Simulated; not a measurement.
# I2La2, r2SCAN: a self-consistent calculation at fixed positions

Program: an electronic-structure code (development build), plane waves with its own PAW datasets. The cell matches entry 4343902 of the Crystallography Open Database, at 1.011 times its volume per atom.

## Input

Lengths are in Å, energies in eV and positions fractional. Keys for the starting density, mixing and convergence are left out.

```yaml
crystal:
  lattice:
    - [3.94364531, 0.0, 0.0]
    - [-1.97182266, 3.41530002, 0.0]
    - [0.0, 0.0, 9.7477052]
  atoms:
    - { symbol: I, position: [0.3333, 0.6667, 0.25] }
    - { symbol: I, position: [0.6666, 0.3333, 0.75] }
    - { symbol: La, position: [0.0, 0.0, 0.0] }
    - { symbol: La, position: [0.0, 0.0, 0.5] }
kpoints:
  mp_grid: { grid: [5, 5, 2], shift: [0.0, 0.0, 0.0] }
magnetization:
  spin_polarized: false
scf:
  occupations: { method: fermi_dirac }
  lower_state_search: "off"
hamiltonian:
  pseudopotentials: { kind: paw }
  xc: r2scan
basis:
  ecutwfc: 500
```

## Result

- Free energy: -27590.3809 eV per cell, -6897.5952 eV per atom (its zero depends on the PAW datasets)
- Energy extrapolated to zero smearing: -27590.3342 eV per cell
- Valence electrons: 56
- k-points at the start of the run: 18
- Spin: not polarised

Electrons near each atom are the smooth valence density's integral over a sphere (radii in Å: I 1.40, La 1.40). The spheres may overlap, only waves up to 11 Å⁻¹ are summed, and the values aren't ionic charges.

| Atom | Electrons |
|---|---|
| I 1 | 15.20 |
| I 2 | 15.20 |
| La 3 | 8.23 |
| La 4 | 8.23 |

Long-wave Fourier components of the smooth valence density, as its integral over the cell times exp(-iG·r), in electrons:

| h k l | d, Å | Re | Im |
|---|---|---|---|
| 0 0 2 | 4.874 | -12.8 | 0.00 |
| 0 1 0 | 3.415 | -1.66 | 0.00 |
| 1 -1 0 | 3.415 | -1.66 | 0.00 |
| 1 0 0 | 3.415 | -1.66 | 0.00 |
| 0 1 1 | 3.223 | 18.5 | 0.00 |
| 0 1 -1 | 3.223 | -18.5 | 0.00 |
| 1 0 1 | 3.223 | -18.5 | -0.01 |
| 1 0 -1 | 3.223 | 18.5 | 0.01 |
| 1 -1 1 | 3.223 | 18.5 | 0.01 |
| 1 -1 -1 | 3.223 | -18.5 | -0.01 |
| 0 1 2 | 2.797 | 16.4 | 0.00 |
| 0 1 -2 | 2.797 | 16.4 | 0.00 |
| 1 0 2 | 2.797 | 16.4 | 0.00 |
| 1 0 -2 | 2.797 | 16.4 | 0.00 |

This state isn't known to be the ground state.
